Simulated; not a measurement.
# Co4O12Ba2Pr2, a composed functional: a self-consistent calculation at fixed positions

Program: an electronic-structure code (development build), plane waves with its own PAW datasets. The cell is strained, with displaced atoms. It was generated, and needn't be a real material.

## Input

Lengths are in Å, energies in eV and positions fractional. Keys for the starting density, mixing and convergence are left out.

```yaml
crystal:
  lattice:
    - [7.958618, 0.059099, 0.049494]
    - [0.02955, 3.938029, -0.023584]
    - [0.048324, -0.046052, 7.953104]
  atoms:
    - { symbol: Co, position: [0.261486, 0.504348, 0.268689], spin: -3.0 }
    - { symbol: Co, position: [0.716513, 0.520872, 0.266831], spin: -3.0 }
    - { symbol: Co, position: [0.228614, 0.524343, 0.751919], spin: 3.0 }
    - { symbol: Co, position: [0.750104, 0.535461, 0.770986], spin: 3.0 }
    - { symbol: O, position: [0.244216, 0.988261, 0.229904] }
    - { symbol: O, position: [0.764013, 0.033108, 0.227559] }
    - { symbol: O, position: [0.006541, 0.450939, 0.220485] }
    - { symbol: O, position: [0.490523, 0.511905, 0.220048] }
    - { symbol: O, position: [0.227488, 0.958166, 0.768185] }
    - { symbol: O, position: [0.769593, 0.008192, 0.780677] }
    - { symbol: O, position: [0.02812, 0.493868, 0.793736] }
    - { symbol: O, position: [0.499902, 0.556182, 0.7745] }
    - { symbol: Ba, position: [0.980105, 0.98451, 0.006657] }
    - { symbol: Ba, position: [0.477675, 0.938429, 0.996392] }
    - { symbol: Pr, position: [0.988803, 0.033675, 0.532385], spin: 2.0 }
    - { symbol: Pr, position: [0.475065, 0.026123, 0.499667], spin: 2.0 }
    - { symbol: O, position: [0.272366, 0.507443, 0.992161] }
    - { symbol: O, position: [0.75932, 0.507658, 0.016259] }
    - { symbol: O, position: [0.234277, 0.519445, 0.505021] }
    - { symbol: O, position: [0.755968, 0.437573, 0.49675] }
kpoints:
  mp_grid: { grid: [3, 5, 3], shift: [0.0, 0.0, 0.0] }
magnetization:
  spin_polarized: true
scf:
  occupations: { method: fermi_dirac }
hamiltonian:
  pseudopotentials: { kind: paw }
  xc: { exchange: r2scan, correlation: pbe }
basis:
  ecutwfc: 500
```

## Result

- Free energy: -53174.7673 eV per cell, -2658.7384 eV per atom (its zero depends on the PAW datasets)
- Energy extrapolated to zero smearing: -53174.6299 eV per cell
- Valence electrons: 186
- k-points at the start of the run: 23
- Spin: collinear
- Total spin moment of the cell: about 2.3 μB

Electrons near each atom are the smooth valence density's integral over a sphere (radii in Å: Co 1.39, O 0.95, Ba 1.40, Pr 1.40). The spheres may overlap, only waves up to 11 Å⁻¹ are summed, and the values aren't ionic charges. The spin moments are the program's own, from other spheres that don't overlap.

| Atom | Electrons | Spin moment, μB |
|---|---|---|
| Co 1 | 17.11 | -2.45 |
| Co 2 | 17.05 | -2.63 |
| Co 3 | 18.32 | 0.60 |
| Co 4 | 16.78 | 2.71 |
| O 5 | 5.64 | -0.15 |
| O 6 | 5.63 | -0.21 |
| O 7 | 5.56 | -0.12 |
| O 8 | 5.76 | -0.29 |
| O 9 | 5.75 | -0.03 |
| O 10 | 5.72 | 0.25 |
| O 11 | 5.82 | 0.14 |
| O 12 | 5.68 | 0.15 |
| Ba 13 | 7.57 | 0.01 |
| Ba 14 | 7.60 | -0.01 |
| Pr 15 | 10.21 | 1.97 |
| Pr 16 | 10.21 | 2.15 |
| O 17 | 5.63 | 0.08 |
| O 18 | 5.65 | 0.21 |
| O 19 | 5.73 | -0.08 |
| O 20 | 5.68 | -0.12 |

Long-wave Fourier components of the smooth valence density, as its integral over the cell times exp(-iG·r), in electrons:

| h k l | d, Å | Re | Im |
|---|---|---|---|
| 1 0 0 | 7.957 | 0.33 | -2.81 |
| 0 0 1 | 7.952 | 1.64 | 1.75 |
| 1 0 1 | 5.660 | 1.55 | 11.1 |
| 1 0 -1 | 5.590 | -0.90 | -5.28 |
| 2 0 0 | 3.979 | -48.8 | -1.01 |
| 0 0 2 | 3.976 | -47.3 | 7.12 |
| 0 1 0 | 3.938 | -49.4 | 6.90 |
| 2 0 1 | 3.576 | 0.39 | 2.47 |
| 1 0 2 | 3.575 | -1.54 | -1.70 |
| 1 1 0 | 3.550 | 7.11 | -3.88 |
| 0 1 -1 | 3.546 | 2.25 | 4.94 |
| 2 0 -1 | 3.541 | -4.39 | 1.33 |
| 1 0 -2 | 3.539 | 2.21 | 4.27 |
| 0 1 1 | 3.512 | -11.6 | 8.31 |

This state isn't known to be the ground state. An open f shell has many self-consistent states, and a run often ends in a higher one.
